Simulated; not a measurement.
# O4Sm2Li2, PBE: a self-consistent calculation at fixed positions

Program: an electronic-structure code (development build), plane waves with its own PAW datasets. The cell is a known structure type with other elements put in, at an estimated volume. It was generated, and needn't be a real material.

## Input

Lengths are in Å, energies in eV and positions fractional. Keys for the starting density, mixing and convergence are left out.

```yaml
crystal:
  lattice:
    - [0.0, 4.39536684, 0.0]
    - [4.39536684, 0.0, 0.0]
    - [2.19768292, 2.19768292, -4.96012427]
  atoms:
    - { symbol: O, position: [0.219, 0.219, 0.562] }
    - { symbol: O, position: [0.969, 0.469, 0.062] }
    - { symbol: O, position: [0.531, 0.031, 0.938] }
    - { symbol: O, position: [0.781, 0.781, 0.438] }
    - { symbol: Sm, position: [0.0, 0.0, 0.0], spin: 5.0 }
    - { symbol: Sm, position: [0.75, 0.25, 0.5], spin: 5.0 }
    - { symbol: Li, position: [0.5, 0.5, 0.0] }
    - { symbol: Li, position: [0.25, 0.75, 0.5] }
kpoints:
  mp_grid: { grid: [5, 5, 4], shift: [0.0, 0.0, 0.5] }
magnetization:
  spin_polarized: true
scf:
  occupations: { method: fermi_dirac }
hamiltonian:
  pseudopotentials: { kind: paw }
  xc: pbe
basis:
  ecutwfc: 420
```

## Result

- Free energy: -19177.6744 eV per cell, -2397.2093 eV per atom (its zero depends on the PAW datasets)
- Energy extrapolated to zero smearing: -19177.5244 eV per cell
- Valence electrons: 62
- k-points at the start of the run: 50 (the crystal's symmetry wasn't imposed)
- Spin: collinear
- Total spin moment of the cell: about 10.0 μB

Electrons near each atom are the smooth valence density's integral over a sphere (radii in Å: O 0.95, Sm 1.40, Li 1.40). The spheres may overlap, only waves up to 11 Å⁻¹ are summed, and the values aren't ionic charges. The spin moments are the program's own, from other spheres that don't overlap.

| Atom | Electrons | Spin moment, μB |
|---|---|---|
| O 1 | 5.75 | -0.08 |
| O 2 | 5.75 | -0.08 |
| O 3 | 5.75 | -0.08 |
| O 4 | 5.75 | -0.08 |
| Sm 5 | 14.25 | 4.83 |
| Sm 6 | 14.25 | 4.83 |
| Li 7 | 2.84 | 0.00 |
| Li 8 | 2.84 | 0.00 |

Long-wave Fourier components of the smooth valence density, as the integral over the cell of the density times exp(-iG·r), in electrons:

| h k l | d, Å | Re | Im |
|---|---|---|---|
| 0 1 0 | 4.019 | 10.9 | -10.9 |
| 1 0 0 | 4.019 | 10.9 | 10.9 |
| 0 1 1 | 4.019 | 10.9 | 10.9 |
| 1 0 1 | 4.019 | 10.9 | -10.9 |
| 0 1 -1 | 2.642 | 1.30 | 1.30 |
| 1 0 -1 | 2.642 | 1.30 | -1.30 |
| 0 1 2 | 2.642 | 1.30 | -1.30 |
| 1 0 2 | 2.642 | 1.30 | 1.30 |
| 1 1 0 | 2.634 | 3.35 | 0.00 |
| 1 -1 1 | 2.634 | 3.34 | 0.00 |
| 1 -1 -1 | 2.634 | 3.34 | 0.00 |
| 1 1 2 | 2.634 | 3.35 | 0.00 |
| 0 0 2 | 2.480 | 28.7 | 0.00 |
| 0 2 1 | 2.198 | 28.9 | 0.00 |

This state isn't known to be the ground state. An open f shell has many self-consistent states, and a run often ends in a higher one.
